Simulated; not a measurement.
# Rh2Tl4, a composed functional: a self-consistent calculation at fixed positions

Program: an electronic-structure code (development build), plane waves with its own PAW datasets. The cell is a known structure type with other elements put in, then strained and with its atoms displaced. It was generated, and needn't be a real material.

## Input

Lengths are in Å, energies in eV and positions fractional. Keys for the starting density, mixing and convergence are left out.

```yaml
crystal:
  lattice:
    - [0.114489, 0.042015, 5.641315]
    - [3.483551, -3.391186, 2.865079]
    - [3.358802, 3.380925, -2.72473]
  atoms:
    - { symbol: Rh, position: [0.29408, 0.985625, 0.038361], spin: 1.0 }
    - { symbol: Rh, position: [0.689829, 0.052813, 0.995825], spin: 1.0 }
    - { symbol: Tl, position: [0.660453, 0.525802, 0.911745] }
    - { symbol: Tl, position: [0.185139, 0.204497, 0.5197] }
    - { symbol: Tl, position: [0.266523, 0.586276, 0.215124] }
    - { symbol: Tl, position: [0.805288, 0.848121, 0.466178] }
kpoints:
  mp_grid: { grid: [3, 2, 2], shift: [0, 0, 0] }
magnetization:
  spin_polarized: true
scf:
  occupations: { method: fermi_dirac }
hamiltonian:
  pseudopotentials: { kind: paw }
  xc:
    exchange: pbe
    correlation: pbe
    exx: { coeff: 0.189, omega: 0.2 }
basis:
  ecutwfc: 420
```

## Result

The hybrid ran on the mesh above. Its free energy and density were then corrected to a 4×4×4 mesh, by adding the change that a PBE run showed between the two meshes.

- Free energy: -58594.6588 eV per cell, -9765.7765 eV per atom (its zero depends on the PAW datasets)
- Valence electrons: 86
- k-points at the start of the run: 8
- Spin: collinear, with every site's spin moment under 0.01 μB

Electrons near each atom are the smooth valence density's integral over a sphere (radii in Å: Rh 1.40, Tl 1.40). The spheres may overlap, only waves up to 11 Å⁻¹ are summed, and the values aren't ionic charges.

| Atom | Electrons |
|---|---|
| Rh 1 | 16.39 |
| Rh 2 | 16.32 |
| Tl 3 | 11.40 |
| Tl 4 | 11.34 |
| Tl 5 | 11.33 |
| Tl 6 | 11.40 |

Long-wave Fourier components of the smooth valence density, as its integral over the cell times exp(-iG·r), in electrons:

| h k l | d, Å | Re | Im |
|---|---|---|---|
| 0 1 0 | 4.835 | 17.8 | 1.95 |
| 0 0 1 | 4.818 | 18.9 | -8.30 |
| 1 1 0 | 4.440 | -6.46 | 0.81 |
| 1 0 0 | 4.376 | -7.83 | -1.63 |
| 1 1 -1 | 4.311 | 2.99 | -3.90 |
| 1 0 -1 | 4.265 | -6.03 | 5.62 |
| 0 1 1 | 3.419 | 14.0 | -0.37 |
| 0 1 -1 | 3.407 | 2.19 | 1.10 |
| 2 1 -1 | 2.819 | 4.35 | 2.63 |
| 1 1 1 | 2.734 | 15.6 | -6.19 |
| 1 2 0 | 2.724 | -16.7 | 6.82 |
| 1 0 1 | 2.715 | -23.0 | 2.36 |
| 1 2 -1 | 2.690 | 18.7 | -4.65 |
| 1 -1 0 | 2.680 | 3.40 | 1.64 |

This state isn't known to be the ground state.
